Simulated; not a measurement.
# AuSb, PBE: a self-consistent calculation at fixed positions

Program: an electronic-structure code (development build), plane waves with its own PAW datasets. The cell is a known structure type with other elements put in, then strained and with its atoms displaced. It was generated, and needn't be a real material.

## Input

Lengths are in Å, energies in eV and positions fractional. Keys for the starting density, mixing and convergence are left out.

```yaml
crystal:
  lattice:
    - [0.008365, 2.887557, 2.892208]
    - [2.863912, 0.05467, 2.845903]
    - [2.909331, 2.886672, 0.00925]
  atoms:
    - { symbol: Au, position: [0.960951, 0.003037, 0.018868] }
    - { symbol: Sb, position: [0.470014, 0.511608, 0.503388] }
kpoints:
  mp_grid: { grid: [5, 6, 5], shift: [0.0, 0.0, 0.0] }
magnetization:
  spin_polarized: false
scf:
  occupations: { method: fermi_dirac }
  lower_state_search: "off"
hamiltonian:
  pseudopotentials: { kind: paw }
  xc: pbe
basis:
  ecutwfc: 420
```

## Result

- Free energy: -19633.8920 eV per cell, -9816.9460 eV per atom (its zero depends on the PAW datasets)
- Energy extrapolated to zero smearing: -19633.8706 eV per cell
- Valence electrons: 34
- k-points at the start of the run: 76
- Spin: not polarised

Electrons near each atom are the smooth valence density's integral over a sphere (radii in Å: Au 1.40, Sb 1.40). The spheres may overlap, only waves up to 11 Å⁻¹ are summed, and the values aren't ionic charges.

| Atom | Electrons |
|---|---|
| Au 1 | 17.86 |
| Sb 2 | 13.00 |

Long-wave Fourier components of the smooth valence density, as its integral over the cell times exp(-iG·r), in electrons:

| h k l | d, Å | Re | Im |
|---|---|---|---|
| 1 1 1 | 3.340 | 3.15 | 0.47 |
| 1 0 0 | 3.327 | 2.96 | 1.30 |
| 0 0 1 | 3.326 | 3.08 | -1.30 |
| 0 1 0 | 3.256 | 3.13 | 0.45 |
| 0 1 1 | 2.882 | 19.6 | -2.35 |
| 1 1 0 | 2.864 | 19.3 | 3.50 |
| 1 0 1 | 2.859 | 19.4 | 2.82 |
| 1 1 2 | 2.049 | 13.3 | 0.36 |
| 1 0 -1 | 2.045 | 12.7 | 3.85 |
| 2 1 1 | 2.043 | 12.6 | 4.19 |
| 1 2 1 | 2.018 | 13.0 | 0.76 |
| 1 -1 0 | 2.011 | 12.5 | 3.38 |
| 0 1 -1 | 2.004 | 12.9 | 0.40 |
| 0 1 2 | 1.748 | 0.36 | -0.82 |

This state isn't known to be the ground state.
